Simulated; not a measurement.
# H3LiZr, a composed functional: a self-consistent calculation at fixed positions

Program: an electronic-structure code (development build), plane waves with its own PAW datasets. The cell is a known structure type with other elements put in, then strained and with its atoms displaced. It was generated, and needn't be a real material.

## Input

Lengths are in Å, energies in eV and positions fractional. Keys for the starting density, mixing and convergence are left out.

```yaml
crystal:
  lattice:
    - [3.516929, -0.030367, -0.008895]
    - [-0.030367, 3.509346, 0.124802]
    - [-0.008895, 0.124802, 3.417807]
  atoms:
    - { symbol: H, position: [0.482672, 0.036787, 0.003025] }
    - { symbol: H, position: [0.012046, 0.526047, 0.997013] }
    - { symbol: H, position: [0.993039, 0.030208, 0.490108] }
    - { symbol: Li, position: [0.014173, 0.978604, 0.988434] }
    - { symbol: Zr, position: [0.495147, 0.510183, 0.487079] }
kpoints:
  mp_grid: { grid: [5, 5, 5], shift: [0.5, 0.5, 0.5] }
magnetization:
  spin_polarized: false
scf:
  occupations: { method: fermi_dirac }
  lower_state_search: "off"
hamiltonian:
  pseudopotentials: { kind: paw }
  xc: { exchange: { pbe: 0.68, rpw86: 0.32 }, correlation: lyp }
basis:
  ecutwfc: 420
```

## Result

- Free energy: -4448.1639 eV per cell, -889.6328 eV per atom (its zero depends on the PAW datasets)
- Energy extrapolated to zero smearing: -4448.1183 eV per cell
- Valence electrons: 18
- k-points at the start of the run: 63
- Spin: not polarised

Electrons near each atom are the smooth valence density's integral over a sphere (radii in Å: H 0.66, Li 1.40, Zr 1.40). The spheres may overlap, only waves up to 11 Å⁻¹ are summed, and the values aren't ionic charges.

| Atom | Electrons |
|---|---|
| H 1 | 0.68 |
| H 2 | 0.68 |
| H 3 | 0.68 |
| Li 4 | 3.68 |
| Zr 5 | 9.93 |

Long-wave Fourier components of the smooth valence density, as its integral over the cell times exp(-iG·r), in electrons:

| h k l | d, Å | Re | Im |
|---|---|---|---|
| 1 0 0 | 3.517 | -4.09 | -0.53 |
| 0 1 0 | 3.502 | -4.11 | 0.53 |
| 0 0 1 | 3.411 | -3.91 | -0.45 |
| 0 1 1 | 2.537 | 5.78 | 0.48 |
| 1 -1 0 | 2.503 | 5.70 | -0.08 |
| 1 1 0 | 2.461 | 5.63 | 0.08 |
| 1 0 -1 | 2.454 | 5.56 | -0.64 |
| 1 0 1 | 2.443 | 5.53 | 0.31 |
| 0 1 -1 | 2.360 | 5.26 | -0.37 |
| 1 -1 -1 | 2.072 | -3.35 | -0.81 |
| 1 1 1 | 2.042 | -3.21 | 0.26 |
| 1 -1 1 | 1.968 | -2.89 | -1.10 |
| 1 1 -1 | 1.952 | -2.86 | 0.57 |
| 2 0 0 | 1.758 | 4.99 | -0.03 |

This state isn't known to be the ground state.
